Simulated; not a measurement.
# Ho4H8, PBE: a self-consistent calculation at fixed positions

Program: an electronic-structure code (development build), plane waves with its own PAW datasets. The cell is a known structure type with other elements put in, then strained and with its atoms displaced. It was generated, and needn't be a real material.

## Input

Lengths are in Å, energies in eV and positions fractional. Keys for the starting density, mixing and convergence are left out.

```yaml
crystal:
  lattice:
    - [6.020585, -0.047534, 0.04121]
    - [-0.028921, 3.550673, -0.108357]
    - [0.047531, -0.20541, 6.86601]
  atoms:
    - { symbol: Ho, position: [0.276017, 0.249413, 0.384105] }
    - { symbol: Ho, position: [0.237852, 0.752217, 0.894878] }
    - { symbol: Ho, position: [0.760616, 0.292824, 0.109444] }
    - { symbol: Ho, position: [0.742518, 0.732681, 0.603044] }
    - { symbol: H, position: [0.044529, 0.234271, 0.694723] }
    - { symbol: H, position: [0.465379, 0.745203, 0.188462] }
    - { symbol: H, position: [0.518833, 0.262398, 0.82566] }
    - { symbol: H, position: [0.939915, 0.762197, 0.314033] }
    - { symbol: H, position: [0.142119, 0.264661, 0.050139] }
    - { symbol: H, position: [0.352118, 0.725205, 0.56318] }
    - { symbol: H, position: [0.660401, 0.227619, 0.42138] }
    - { symbol: H, position: [0.847088, 0.745101, 0.918204] }
kpoints:
  mp_grid: { grid: [3, 5, 3], shift: [0.5, 0.5, 0.0] }
magnetization:
  spin_polarized: false
scf:
  occupations: { method: fermi_dirac }
  lower_state_search: "off"
hamiltonian:
  pseudopotentials: { kind: paw }
  xc: pbe
basis:
  ecutwfc: 420
```

## Result

- Free energy: -45401.9004 eV per cell, -3783.4917 eV per atom (its zero depends on the PAW datasets)
- Energy extrapolated to zero smearing: -45400.5664 eV per cell
- Valence electrons: 92
- k-points at the start of the run: 23
- Spin: not polarised

Electrons near each atom are the smooth valence density's integral over a sphere (radii in Å: Ho 1.40, H 0.66). The spheres may overlap, only waves up to 11 Å⁻¹ are summed, and the values aren't ionic charges.

| Atom | Electrons |
|---|---|
| Ho 1 | 18.95 |
| Ho 2 | 18.96 |
| Ho 3 | 18.96 |
| Ho 4 | 18.95 |
| H 5 | 0.61 |
| H 6 | 0.63 |
| H 7 | 0.62 |
| H 8 | 0.63 |
| H 9 | 0.70 |
| H 10 | 0.69 |
| H 11 | 0.69 |
| H 12 | 0.69 |

Long-wave Fourier components of the smooth valence density, as the integral over the cell of the density times exp(-iG·r), in electrons:

| h k l | d, Å | Re | Im |
|---|---|---|---|
| 0 0 1 | 6.856 | 0.48 | -1.51 |
| 1 0 0 | 6.020 | -1.24 | 0.32 |
| 1 0 1 | 4.553 | 5.29 | 0.19 |
| 1 0 -1 | 4.495 | 5.04 | -2.99 |
| 0 1 0 | 3.546 | -5.47 | 0.45 |
| 0 0 2 | 3.428 | 12.2 | 0.80 |
| 0 1 -1 | 3.230 | 32.3 | -1.71 |
| 1 -1 0 | 3.076 | 0.53 | -6.89 |
| 0 1 1 | 3.075 | -34.7 | 1.18 |
| 1 1 0 | 3.035 | -0.51 | -3.49 |
| 2 0 0 | 3.010 | -52.0 | 3.14 |
| 1 0 2 | 2.996 | 50.4 | -0.20 |
| 1 0 -2 | 2.962 | -50.1 | 2.68 |
| 1 -1 1 | 2.870 | -40.6 | -1.11 |

This state isn't known to be the ground state. Spin polarisation was switched off, and a magnetic state may lie much lower.
